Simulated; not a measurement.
# Ag4Sc, PBE0: a self-consistent calculation at fixed positions

Program: an electronic-structure code (development build), plane waves with its own PAW datasets. The cell is a known structure type with other elements put in, at an estimated volume. It was generated, and needn't be a real material.

## Input

Lengths are in Å, energies in eV and positions fractional. Keys for the starting density, mixing and convergence are left out.

```yaml
crystal:
  lattice:
    - [0.0, 0.0, 4.160112]
    - [3.336413, -3.336413, 2.080056]
    - [3.336413, 3.336413, -2.080056]
  atoms:
    - { symbol: Ag, position: [0.4, 0.8, 0.6] }
    - { symbol: Ag, position: [0.2, 0.4, 0.8] }
    - { symbol: Ag, position: [0.6, 0.2, 0.4] }
    - { symbol: Ag, position: [0.8, 0.6, 0.2] }
    - { symbol: Sc, position: [0.0, 0.0, 0.0] }
kpoints:
  mp_grid: { grid: [3, 2, 2], shift: [0, 0, 0] }
magnetization:
  spin_polarized: false
scf:
  occupations: { method: gaussian, width: 0.0227 }
hamiltonian:
  pseudopotentials: { kind: paw }
  xc: pbe0
basis:
  ecutwfc: 420
```

## Result

The hybrid ran on the mesh above. Its free energy and density were then corrected to a 5×4×4 mesh, by adding the change that a PBE run showed between the two meshes.

- Free energy: -32509.9937 eV per cell, -6501.9987 eV per atom (its zero depends on the PAW datasets)
- Valence electrons: 87
- k-points at the start of the run: 8
- Spin: not polarised

Electrons near each atom are the smooth valence density's integral over a sphere (radii in Å: Ag 1.40, Sc 1.40). The spheres may overlap, only waves up to 11 Å⁻¹ are summed, and the values aren't ionic charges.

| Atom | Electrons |
|---|---|
| Ag 1 | 18.12 |
| Ag 2 | 18.12 |
| Ag 3 | 18.12 |
| Ag 4 | 18.12 |
| Sc 5 | 9.34 |

Long-wave Fourier components of the smooth valence density, as its integral over the cell times exp(-iG·r), in electrons:

| h k l | d, Å | Re | Im |
|---|---|---|---|
| 0 0 1 | 4.718 | -7.58 | 0.00 |
| 0 1 0 | 4.718 | -7.58 | 0.00 |
| 1 1 -1 | 3.530 | -7.06 | 0.00 |
| 1 0 0 | 3.530 | -7.06 | 0.00 |
| 1 0 -1 | 3.530 | -7.06 | 0.00 |
| 1 1 0 | 3.530 | -7.05 | 0.00 |
| 0 1 -1 | 3.336 | -6.89 | 0.00 |
| 0 1 1 | 3.336 | -6.89 | 0.00 |
| 1 0 1 | 2.425 | 47.0 | 0.00 |
| 1 0 -2 | 2.425 | -5.38 | 0.00 |
| 1 1 -2 | 2.425 | 47.0 | 0.00 |
| 1 1 1 | 2.425 | -5.39 | 0.00 |
| 1 2 0 | 2.425 | 47.0 | 0.00 |
| 1 2 -1 | 2.425 | -5.38 | 0.00 |

This state isn't known to be the ground state.
